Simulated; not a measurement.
# ReO6YSr2, PBE: a self-consistent calculation at fixed positions

Program: an electronic-structure code (development build), plane waves with its own PAW datasets. The cell is strained, with displaced atoms. It was generated, and needn't be a real material.

## Input

Lengths are in Å, energies in eV and positions fractional. Keys for the starting density, mixing and convergence are left out.

```yaml
crystal:
  lattice:
    - [-0.001945, 4.133518, 4.138258]
    - [4.135119, -0.001268, 4.13758]
    - [4.134137, 4.131858, -0.000285]
  atoms:
    - { symbol: Re, position: [0.995766, 0.001821, 0.993707], spin: 2.0 }
    - { symbol: O, position: [0.740178, 0.239597, 0.262677] }
    - { symbol: O, position: [0.241132, 0.763126, 0.269226] }
    - { symbol: O, position: [0.257588, 0.764279, 0.73852] }
    - { symbol: O, position: [0.746906, 0.245302, 0.757409] }
    - { symbol: O, position: [0.246506, 0.248341, 0.76229] }
    - { symbol: O, position: [0.741234, 0.751731, 0.245467] }
    - { symbol: "Y", position: [0.504636, 0.489999, 0.50096] }
    - { symbol: Sr, position: [0.25536, 0.247509, 0.247385] }
    - { symbol: Sr, position: [0.733252, 0.75375, 0.768202] }
kpoints:
  mp_grid: { grid: [4, 4, 4], shift: [0.0, 0.0, 0.0] }
magnetization:
  spin_polarized: true
  magnetic_field: 21.01
scf:
  occupations: { method: cold, width: 0.0388 }
hamiltonian:
  pseudopotentials: { kind: paw }
  xc: pbe
basis:
  ecutwfc: 420
```

## Result

- Free energy: -25219.1064 eV per cell, -2521.9106 eV per atom (its zero depends on the PAW datasets)
- Energy extrapolated to zero smearing: -25219.1064 eV per cell
- Valence electrons: 82
- k-points at the start of the run: 36
- Spin: collinear
- Total spin moment of the cell: about 2.0 μB

Electrons near each atom are the smooth valence density's integral over a sphere (radii in Å: Re 1.40, O 0.95, Y 1.40, Sr 1.40). The spheres may overlap, only waves up to 11 Å⁻¹ are summed, and the values aren't ionic charges. The spin moments are the program's own, from other spheres that don't overlap.

| Atom | Electrons | Spin moment, μB |
|---|---|---|
| Re 1 | 13.70 | 0.96 |
| O 2 | 5.71 | 0.02 |
| O 3 | 5.68 | 0.02 |
| O 4 | 5.69 | 0.05 |
| O 5 | 5.72 | 0.05 |
| O 6 | 5.70 | 0.04 |
| O 7 | 5.69 | 0.03 |
| Y 8 | 9.88 | 0.01 |
| Sr 9 | 7.96 | 0.01 |
| Sr 10 | 7.96 | 0.01 |

Long-wave Fourier components of the smooth valence density, as its integral over the cell times exp(-iG·r), in electrons:

| h k l | d, Å | Re | Im |
|---|---|---|---|
| 1 0 0 | 4.777 | 1.86 | 0.47 |
| 0 1 0 | 4.776 | 5.30 | -0.61 |
| 0 0 1 | 4.774 | 3.65 | 0.41 |
| 1 1 1 | 4.774 | 2.33 | 0.40 |
| 1 1 0 | 4.138 | 15.5 | -0.34 |
| 0 1 1 | 4.136 | 15.5 | 0.12 |
| 1 0 1 | 4.133 | 15.6 | 1.28 |
| 1 0 -1 | 2.925 | 13.0 | 0.95 |
| 1 2 1 | 2.925 | 13.0 | -0.18 |
| 1 -1 0 | 2.925 | 13.0 | -0.24 |
| 2 1 1 | 2.925 | 13.0 | 0.62 |
| 0 1 -1 | 2.924 | 12.9 | -0.43 |
| 1 1 2 | 2.922 | 13.1 | 1.68 |
| 2 1 0 | 2.495 | 1.65 | 0.34 |

This state isn't known to be the ground state.
